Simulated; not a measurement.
# LuBi2O4Br, r2SCAN with spin-orbit coupling: a self-consistent calculation at fixed positions

Program: an electronic-structure code (development build), plane waves with its own PAW datasets. The cell matches entry 1526531 of the Crystallography Open Database, at 1.039 times its volume per atom.

## Input

Lengths are in Å, energies in eV and positions fractional. Keys for the starting density, mixing and convergence are left out.

```yaml
crystal:
  lattice:
    - [3.889865, 0.0, 0.0]
    - [0.0, 3.889865, 0.0]
    - [0.0, 0.0, 9.236506]
  atoms:
    - { symbol: Lu, position: [0.0, 0.0, 0.0] }
    - { symbol: Bi, position: [0.5, 0.5, 0.7293] }
    - { symbol: Bi, position: [0.5, 0.5, 0.2707] }
    - { symbol: O, position: [0.5, 0.0, 0.854] }
    - { symbol: O, position: [0.0, 0.5, 0.854] }
    - { symbol: O, position: [0.5, 0.0, 0.146] }
    - { symbol: O, position: [0.0, 0.5, 0.146] }
    - { symbol: Br, position: [0.0, 0.0, 0.5] }
kpoints:
  mp_grid: { grid: [5, 5, 2], shift: [0.0, 0.0, 0.0] }
magnetization:
  noncollinear: true
  spin_orbit: true
scf:
  occupations: { method: fermi_dirac, width: 0.0727 }
hamiltonian:
  pseudopotentials: { kind: paw_fr }
  xc: r2scan
basis:
  ecutwfc: 500
```

## Result

- Free energy: -44543.1432 eV per cell, -5567.8929 eV per atom (its zero depends on the PAW datasets)
- Energy extrapolated to zero smearing: -44543.1432 eV per cell
- Valence electrons: 86
- k-points at the start of the run: 12
- Spin: spinor wavefunctions, with every site's spin moment under 0.01 μB

Electrons near each atom are the smooth valence density's integral over a sphere (radii in Å: Lu 1.40, Bi 1.40, O 0.95, Br 1.40). The spheres may overlap, only waves up to 11 Å⁻¹ are summed, and the values aren't ionic charges.

| Atom | Electrons |
|---|---|
| Lu 1 | 22.85 |
| Bi 2 | 12.70 |
| Bi 3 | 12.70 |
| O 4 | 5.71 |
| O 5 | 5.71 |
| O 6 | 5.71 |
| O 7 | 5.71 |
| Br 8 | 6.10 |

Long-wave Fourier components of the smooth valence density, as its integral over the cell times exp(-iG·r), in electrons:

| h k l | d, Å | Re | Im |
|---|---|---|---|
| 0 0 1 | 9.236 | 28.0 | 0.00 |
| 0 0 2 | 4.618 | -1.11 | 0.00 |
| 0 1 0 | 3.890 | 4.17 | 0.00 |
| 1 0 0 | 3.890 | 4.17 | 0.00 |
| 0 1 1 | 3.585 | 17.5 | 0.00 |
| 0 1 -1 | 3.585 | 17.5 | 0.00 |
| 1 0 1 | 3.585 | 17.5 | 0.00 |
| 1 0 -1 | 3.585 | 17.5 | 0.00 |
| 0 0 3 | 3.079 | 3.54 | 0.00 |
| 0 1 2 | 2.975 | 35.0 | 0.00 |
| 0 1 -2 | 2.975 | 35.0 | 0.00 |
| 1 0 2 | 2.975 | 35.0 | 0.00 |
| 1 0 -2 | 2.975 | 35.0 | 0.00 |
| 1 1 0 | 2.751 | 15.9 | 0.00 |

This state isn't known to be the ground state.
